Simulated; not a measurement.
# WB2, HSE06: a self-consistent calculation at fixed positions

Program: an electronic-structure code (development build), plane waves with its own PAW datasets. The cell is strained, with displaced atoms. It was generated, and needn't be a real material.

## Input

Lengths are in Å, energies in eV and positions fractional. Keys for the starting density, mixing and convergence are left out.

```yaml
crystal:
  lattice:
    - [3.043808, -0.013984, -0.028378]
    - [-1.534015, 2.642218, 0.018058]
    - [-0.02866, 0.004512, 3.035355]
  atoms:
    - { symbol: W, position: [0.95404, 0.949442, 0.05131], spin: 1.0 }
    - { symbol: B, position: [0.2929, 0.606054, 0.511095], spin: 0.0 }
    - { symbol: B, position: [0.625783, 0.350724, 0.517194], spin: 0.0 }
kpoints:
  mp_grid: { grid: [4, 4, 4], shift: [0, 0, 0] }
magnetization:
  spin_polarized: true
scf:
  occupations: { method: fermi_dirac }
hamiltonian:
  pseudopotentials: { kind: paw }
  xc: hse06
basis:
  ecutwfc: 420
```

## Result

The hybrid ran on the mesh above. Its free energy and density were then corrected to a 7×7×6 mesh, by adding the change that a PBE run showed between the two meshes.

- Free energy: -10697.1962 eV per cell, -3565.7321 eV per atom (its zero depends on the PAW datasets)
- Valence electrons: 20
- k-points at the start of the run: 36
- Spin: collinear, with every site's spin moment under 0.01 μB

Electrons near each atom are the smooth valence density's integral over a sphere (radii in Å: W 1.40, B 1.15). The spheres may overlap, only waves up to 11 Å⁻¹ are summed, and the values aren't ionic charges.

| Atom | Electrons |
|---|---|
| W 1 | 13.20 |
| B 2 | 3.82 |
| B 3 | 3.85 |

Long-wave Fourier components of the smooth valence density, as its integral over the cell times exp(-iG·r), in electrons:

| h k l | d, Å | Re | Im |
|---|---|---|---|
| 0 0 1 | 3.035 | 4.19 | -2.16 |
| 1 -1 0 | 2.646 | 5.70 | -0.28 |
| 0 1 0 | 2.635 | 4.28 | 1.76 |
| 1 0 0 | 2.625 | 4.82 | 1.49 |
| 1 -1 -1 | 2.012 | 3.96 | 1.19 |
| 1 0 -1 | 2.000 | 3.72 | 2.42 |
| 0 1 1 | 1.993 | 4.68 | 0.02 |
| 0 1 -1 | 1.987 | 3.84 | 2.45 |
| 1 -1 1 | 1.977 | 3.76 | -1.28 |
| 1 0 1 | 1.971 | 4.24 | -0.04 |
| 1 -2 0 | 1.528 | 1.87 | -0.60 |
| 2 -1 0 | 1.522 | 1.86 | 0.52 |
| 0 0 2 | 1.518 | 1.66 | -1.07 |
| 1 1 0 | 1.516 | 1.67 | 1.09 |

This state isn't known to be the ground state.
